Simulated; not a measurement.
# Fe2P2, PBE: a self-consistent calculation at fixed positions

Program: an electronic-structure code (development build), plane waves with its own PAW datasets. The cell is a known structure type with other elements put in, at an estimated volume. It was generated, and needn't be a real material.

## Input

Lengths are in Å, energies in eV and positions fractional. Keys for the starting density, mixing and convergence are left out.

```yaml
crystal:
  lattice:
    - [5.13968774, 2.56984387, 2.56984387]
    - [2.56984387, 5.13968774, 2.56984387]
    - [2.56984387, 2.56984387, 5.13968774]
  atoms:
    - { symbol: Fe, position: [0.0, 0.0, 0.0], spin: -0.14 }
    - { symbol: Fe, position: [0.5, 0.5, 0.5], spin: -0.14 }
    - { symbol: P, position: [0.25, 0.25, 0.25] }
    - { symbol: P, position: [0.75, 0.75, 0.75] }
kpoints:
  mp_grid: { grid: [6, 6, 6], shift: [0.5, 0.5, 0.5] }
magnetization:
  spin_polarized: true
scf:
  occupations: { method: fermi_dirac, width: 0.0127 }
hamiltonian:
  pseudopotentials: { kind: paw }
  xc: pbe
basis:
  ecutwfc: 420
```

## Result

- Free energy: -10471.2004 eV per cell, -2617.8001 eV per atom (its zero depends on the PAW datasets)
- Energy extrapolated to zero smearing: -10471.1979 eV per cell
- Valence electrons: 42
- k-points at the start of the run: 28
- Spin: collinear
- Total spin moment of the cell: about -5.8 μB

Electrons near each atom are the smooth valence density's integral over a sphere (radii in Å: Fe 1.40, P 1.39). The spheres may overlap, only waves up to 11 Å⁻¹ are summed, and the values aren't ionic charges. The spin moments are the program's own, from other spheres that don't overlap.

| Atom | Electrons | Spin moment, μB |
|---|---|---|
| Fe 1 | 15.26 | -2.84 |
| Fe 2 | 15.26 | -2.84 |
| P 3 | 4.43 | 0.02 |
| P 4 | 4.43 | 0.02 |

Long-wave Fourier components of the smooth valence density, as its integral over the cell times exp(-iG·r), in electrons:

| h k l | d, Å | Re | Im |
|---|---|---|---|
| 1 0 1 | 2.967 | 19.1 | 0.00 |
| 1 1 0 | 2.967 | 19.1 | 0.00 |
| 0 1 1 | 2.967 | 19.1 | 0.00 |
| 2 2 2 | 2.967 | 19.2 | 0.00 |
| 2 1 1 | 2.570 | 22.8 | 0.00 |
| 1 1 2 | 2.570 | 22.8 | 0.00 |
| 1 2 1 | 2.570 | 22.8 | 0.00 |
| 3 2 3 | 1.817 | 15.4 | 0.00 |
| 1 0 -1 | 1.817 | 15.4 | 0.00 |
| 3 3 2 | 1.817 | 15.4 | 0.00 |
| 0 1 -1 | 1.817 | 15.4 | 0.00 |
| 1 -1 0 | 1.817 | 15.4 | 0.00 |
| 2 3 3 | 1.817 | 15.4 | 0.00 |
| 3 1 2 | 1.550 | 12.9 | 0.00 |

This state isn't known to be the ground state.
